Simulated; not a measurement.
# O6USb2, r2SCAN: a self-consistent calculation at fixed positions

Program: an electronic-structure code (development build), plane waves with its own PAW datasets. The cell matches entry 1535300 of the Crystallography Open Database, at 1.000 times its volume per atom. It carries a charge of +1 e.

## Input

Lengths are in Å, energies in eV and positions fractional. Keys for the starting density, mixing and convergence are left out.

```yaml
crystal:
  lattice:
    - [6.745, 2.0017, 0.0]
    - [6.745, -2.0017, 0.0]
    - [1.2583, 0.0, -4.98556]
  atoms:
    - { symbol: O, position: [0.4171, 0.4171, 0.8339] }
    - { symbol: O, position: [0.5829, 0.5829, 0.1661] }
    - { symbol: O, position: [0.6963, 0.6963, 0.5987] }
    - { symbol: O, position: [0.3037, 0.3037, 0.4013] }
    - { symbol: U, position: [0.5, 0.5, 0.5] }
    - { symbol: O, position: [0.9309, 0.9309, 0.3798] }
    - { symbol: O, position: [0.0691, 0.0691, 0.6202] }
    - { symbol: Sb, position: [0.80844, 0.80844, 0.24275] }
    - { symbol: Sb, position: [0.19156, 0.19156, 0.75725] }
kpoints:
  mp_grid: { grid: [5, 5, 4], shift: [0.5, 0.5, 0.0] }
magnetization:
  spin_polarized: false
scf:
  occupations: { method: fermi_dirac, width: 0.0215 }
  lower_state_search: standard
hamiltonian:
  pseudopotentials: { kind: paw }
  xc: r2scan
total_charge: 1
basis:
  ecutwfc: 500
```

## Result

- Free energy: -30521.6944 eV per cell, -3391.2994 eV per atom (its zero depends on the PAW datasets)
- Energy extrapolated to zero smearing: -30521.6909 eV per cell
- Valence electrons: 79
- k-points at the start of the run: 33
- Spin: not polarised

Electrons near each atom are the smooth valence density's integral over a sphere (radii in Å: O 0.95, U 1.40, Sb 1.40). The spheres may overlap, only waves up to 11 Å⁻¹ are summed, and the values aren't ionic charges.

| Atom | Electrons |
|---|---|
| O 1 | 5.81 |
| O 2 | 5.81 |
| O 3 | 5.73 |
| O 4 | 5.73 |
| U 5 | 11.76 |
| O 6 | 5.74 |
| O 7 | 5.74 |
| Sb 8 | 13.12 |
| Sb 9 | 13.12 |

Long-wave Fourier components of the smooth valence density, as the integral over the cell of the density times exp(-iG·r), in electrons:

| h k l | d, Å | Re | Im |
|---|---|---|---|
| 1 1 0 | 6.540 | -3.80 | 0.00 |
| 0 0 1 | 4.986 | -19.6 | 0.00 |
| 1 1 1 | 4.536 | 11.4 | 0.00 |
| 0 1 0 | 3.828 | -2.89 | 0.00 |
| 1 0 0 | 3.828 | -2.89 | 0.00 |
| 1 1 -1 | 3.566 | -17.9 | 0.00 |
| 2 2 0 | 3.270 | 4.03 | 0.00 |
| 0 1 1 | 3.147 | 16.9 | 0.00 |
| 1 0 1 | 3.147 | 16.9 | 0.00 |
| 2 2 1 | 3.105 | -31.8 | 0.00 |
| 1 2 0 | 2.949 | -10.8 | 0.00 |
| 2 1 0 | 2.949 | -10.8 | 0.00 |
| 0 1 -1 | 2.936 | -19.4 | 0.00 |
| 1 0 -1 | 2.936 | -19.4 | 0.00 |

This state isn't known to be the ground state.
